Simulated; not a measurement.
# Mo2B2, a composed functional: a self-consistent calculation at fixed positions

Program: an electronic-structure code (development build), plane waves with its own PAW datasets. The cell is a crystal's, with a point defect. It was generated, and needn't be a real material.

## Input

Lengths are in Å, energies in eV and positions fractional. Keys for the starting density, mixing and convergence are left out.

```yaml
crystal:
  lattice:
    - [-0.00757, 0.091357, 3.315681]
    - [3.465508, -2.234303, 1.584067]
    - [3.508182, 2.28885, -1.600898]
  atoms:
    - { symbol: Mo, position: [0.458957, 0.728056, 0.678654] }
    - { symbol: Mo, position: [0.522987, 0.299988, 0.290859] }
    - { symbol: B, position: [0.783267, 0.688676, 0.299254] }
    - { symbol: B, position: [0.178211, 0.318294, 0.672652] }
kpoints:
  mp_grid: { grid: [6, 5, 5], shift: [0.0, 0.5, 0.5] }
magnetization:
  spin_polarized: false
scf:
  occupations: { method: fermi_dirac }
  lower_state_search: "off"
hamiltonian:
  pseudopotentials: { kind: paw }
  xc: { exchange: { pbe: 0.75, slater: 0.25 }, correlation: lda }
basis:
  ecutwfc: 420
```

## Result

- Free energy: -10239.3475 eV per cell, -2559.8369 eV per atom (its zero depends on the PAW datasets)
- Energy extrapolated to zero smearing: -10239.3193 eV per cell
- Valence electrons: 34
- k-points at the start of the run: 76
- Spin: not polarised

Electrons near each atom are the smooth valence density's integral over a sphere (radii in Å: Mo 1.40, B 1.15). The spheres may overlap, only waves up to 11 Å⁻¹ are summed, and the values aren't ionic charges.

| Atom | Electrons |
|---|---|
| Mo 1 | 12.70 |
| Mo 2 | 12.74 |
| B 3 | 3.07 |
| B 4 | 3.03 |

Long-wave Fourier components of the smooth valence density, as the integral over the cell of the density times exp(-iG·r), in electrons:

| h k l | d, Å | Re | Im |
|---|---|---|---|
| 0 0 1 | 3.873 | -8.07 | -0.76 |
| 0 1 0 | 3.817 | -5.69 | 0.41 |
| 0 1 1 | 3.486 | -11.3 | 0.13 |
| 1 0 -1 | 2.998 | -0.47 | -0.20 |
| 1 1 0 | 2.985 | 3.69 | -0.49 |
| 1 0 0 | 2.764 | -12.9 | -0.67 |
| 1 1 -1 | 2.621 | -11.9 | 1.68 |
| 0 1 -1 | 2.304 | 9.58 | -1.88 |
| 1 1 1 | 2.171 | 7.53 | 0.55 |
| 1 -1 -1 | 2.161 | 9.74 | 0.49 |
| 1 0 -2 | 2.108 | 8.91 | -1.14 |
| 0 1 2 | 2.088 | 7.11 | 0.69 |
| 1 2 0 | 2.082 | 7.91 | -0.82 |
| 0 2 1 | 2.062 | 6.18 | -0.55 |

This state isn't known to be the ground state.
